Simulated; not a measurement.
# Be4Sr2B4, r2SCAN: a self-consistent calculation at fixed positions

Program: an electronic-structure code (development build), plane waves with its own PAW datasets. The cell is a known structure type with other elements put in, then strained and with its atoms displaced. It was generated, and needn't be a real material.

## Input

Lengths are in Å, energies in eV and positions fractional. Keys for the starting density, mixing and convergence are left out.

```yaml
crystal:
  lattice:
    - [-2.836264, 2.882418, 3.616164]
    - [2.813099, -2.755791, 3.504655]
    - [2.778259, 2.697786, -3.5219]
  atoms:
    - { symbol: Be, position: [0.870032, 0.364186, 0.238391] }
    - { symbol: Be, position: [0.386852, 0.130242, 0.506419] }
    - { symbol: Be, position: [0.121698, 0.619057, 0.740117] }
    - { symbol: Be, position: [0.624908, 0.882989, 0.504719] }
    - { symbol: Sr, position: [0.253065, 0.25539, 0.0038] }
    - { symbol: Sr, position: [0.742464, 0.746224, 0.984971] }
    - { symbol: B, position: [0.32111, 0.826027, 0.148269] }
    - { symbol: B, position: [0.816672, 0.666085, 0.501223] }
    - { symbol: B, position: [0.660745, 0.154631, 0.827972] }
    - { symbol: B, position: [0.165038, 0.334626, 0.506714] }
kpoints:
  mp_grid: { grid: [4, 4, 5], shift: [0.0, 0.0, 0.5] }
magnetization:
  spin_polarized: false
scf:
  occupations: { method: fermi_dirac }
  lower_state_search: "off"
hamiltonian:
  pseudopotentials: { kind: paw }
  xc: r2scan
basis:
  ecutwfc: 500
```

## Result

- Free energy: -8099.0436 eV per cell, -809.9044 eV per atom (its zero depends on the PAW datasets)
- Energy extrapolated to zero smearing: -8098.9857 eV per cell
- Valence electrons: 40
- k-points at the start of the run: 42
- Spin: not polarised

Electrons near each atom are the smooth valence density's integral over a sphere (radii in Å: Be 1.31, Sr 1.40, B 1.15). The spheres may overlap, only waves up to 11 Å⁻¹ are summed, and the values aren't ionic charges.

| Atom | Electrons |
|---|---|
| Be 1 | 3.39 |
| Be 2 | 3.44 |
| Be 3 | 3.59 |
| Be 4 | 3.57 |
| Sr 5 | 8.35 |
| Sr 6 | 8.35 |
| B 7 | 3.13 |
| B 8 | 3.10 |
| B 9 | 3.30 |
| B 10 | 3.17 |

Long-wave Fourier components of the smooth valence density, as its integral over the cell times exp(-iG·r), in electrons:

| h k l | d, Å | Re | Im |
|---|---|---|---|
| 1 0 0 | 4.465 | -0.65 | 0.12 |
| 1 0 -1 | 4.409 | 0.45 | -0.12 |
| 0 1 0 | 4.384 | -0.30 | -0.05 |
| 0 1 -1 | 4.318 | 0.56 | 0.03 |
| 1 -1 0 | 3.990 | 8.21 | 0.48 |
| 0 0 1 | 3.908 | 8.22 | 0.84 |
| 1 1 -1 | 3.559 | 0.08 | 0.71 |
| 1 -1 -1 | 2.795 | 6.06 | -0.11 |
| 1 -1 1 | 2.788 | 5.81 | 0.21 |
| 2 0 -1 | 2.695 | -10.4 | 0.20 |
| 1 1 0 | 2.658 | -10.1 | 0.08 |
| 0 2 -1 | 2.618 | -9.94 | 0.18 |
| 1 1 -2 | 2.605 | -9.66 | 0.12 |
| 2 -1 0 | 2.398 | 1.42 | 0.26 |

This state isn't known to be the ground state.
